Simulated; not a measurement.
# TeEr2, PBE with spin-orbit coupling: a self-consistent calculation at fixed positions

Program: an electronic-structure code (development build), plane waves with its own PAW datasets. The cell is a known structure type with other elements put in, at an estimated volume. It was generated, and needn't be a real material.

## Input

Lengths are in Å, energies in eV and positions fractional. Keys for the starting density, mixing and convergence are left out.

```yaml
crystal:
  lattice:
    - [0.0, 3.74163047, 3.74163047]
    - [3.74163047, 0.0, 3.74163047]
    - [3.74163047, 3.74163047, 0.0]
  atoms:
    - { symbol: Te, position: [0.0, 0.0, 0.0] }
    - { symbol: Er, position: [0.25, 0.25, 0.25], spin: 3, spin_axis: [-0.05541, -0.91948, -0.38922] }
    - { symbol: Er, position: [0.75, 0.75, 0.75], spin: 3, spin_axis: [-0.05541, -0.91948, -0.38922] }
kpoints:
  mp_grid: { grid: [4, 4, 4], shift: [0.0, 0.0, 0.0] }
magnetization:
  noncollinear: true
  spin_orbit: true
scf:
  occupations: { method: fermi_dirac, width: 0.0356 }
hamiltonian:
  pseudopotentials: { kind: paw_fr }
  xc: pbe
basis:
  ecutwfc: 420
```

## Result

- Free energy: -31186.9896 eV per cell, -10395.6632 eV per atom (its zero depends on the PAW datasets)
- Energy extrapolated to zero smearing: -31186.9476 eV per cell
- Valence electrons: 60
- k-points at the start of the run: 36
- Spin: spinor wavefunctions
- Total spin moment of the cell: about (0.1, -4.8, 1.0) μB

Electrons near each atom are the smooth valence density's integral over a sphere (radii in Å: Te 1.40, Er 1.40). The spheres may overlap, only waves up to 11 Å⁻¹ are summed, and the values aren't ionic charges. The spin moments are the program's own, under a smooth weight round each atom that overlaps its neighbours', so an atom can show some of a neighbour's spin and they needn't add up to the total.

| Atom | Electrons | Spin moment (x, y, z), μB |
|---|---|---|
| Te 1 | 14.19 | 0.00, 0.00, 0.00 |
| Er 2 | 19.90 | 0.02, -2.02, 0.44 |
| Er 3 | 19.90 | 0.02, -2.02, 0.44 |

Long-wave Fourier components of the smooth valence density, as its integral over the cell times exp(-iG·r), in electrons:

| h k l | d, Å | Re | Im |
|---|---|---|---|
| 0 0 1 | 4.321 | 12.0 | 0.00 |
| 0 1 0 | 4.321 | 12.0 | 0.00 |
| 1 0 0 | 4.321 | 12.0 | 0.00 |
| 1 1 1 | 4.321 | 12.0 | 0.00 |
| 0 1 1 | 3.742 | -21.5 | 0.00 |
| 1 0 1 | 3.742 | -21.5 | 0.00 |
| 1 1 0 | 3.742 | -21.5 | 0.00 |
| 0 1 -1 | 2.646 | 35.0 | 0.00 |
| 1 0 -1 | 2.646 | 35.0 | 0.00 |
| 1 1 2 | 2.646 | 35.0 | 0.00 |
| 1 2 1 | 2.646 | 35.0 | 0.00 |
| 1 -1 0 | 2.646 | 35.0 | 0.00 |
| 2 1 1 | 2.646 | 35.0 | 0.00 |
| 0 1 2 | 2.256 | 6.88 | 0.00 |

This state isn't known to be the ground state. An open f shell has many self-consistent states, and a run often ends in a higher one.
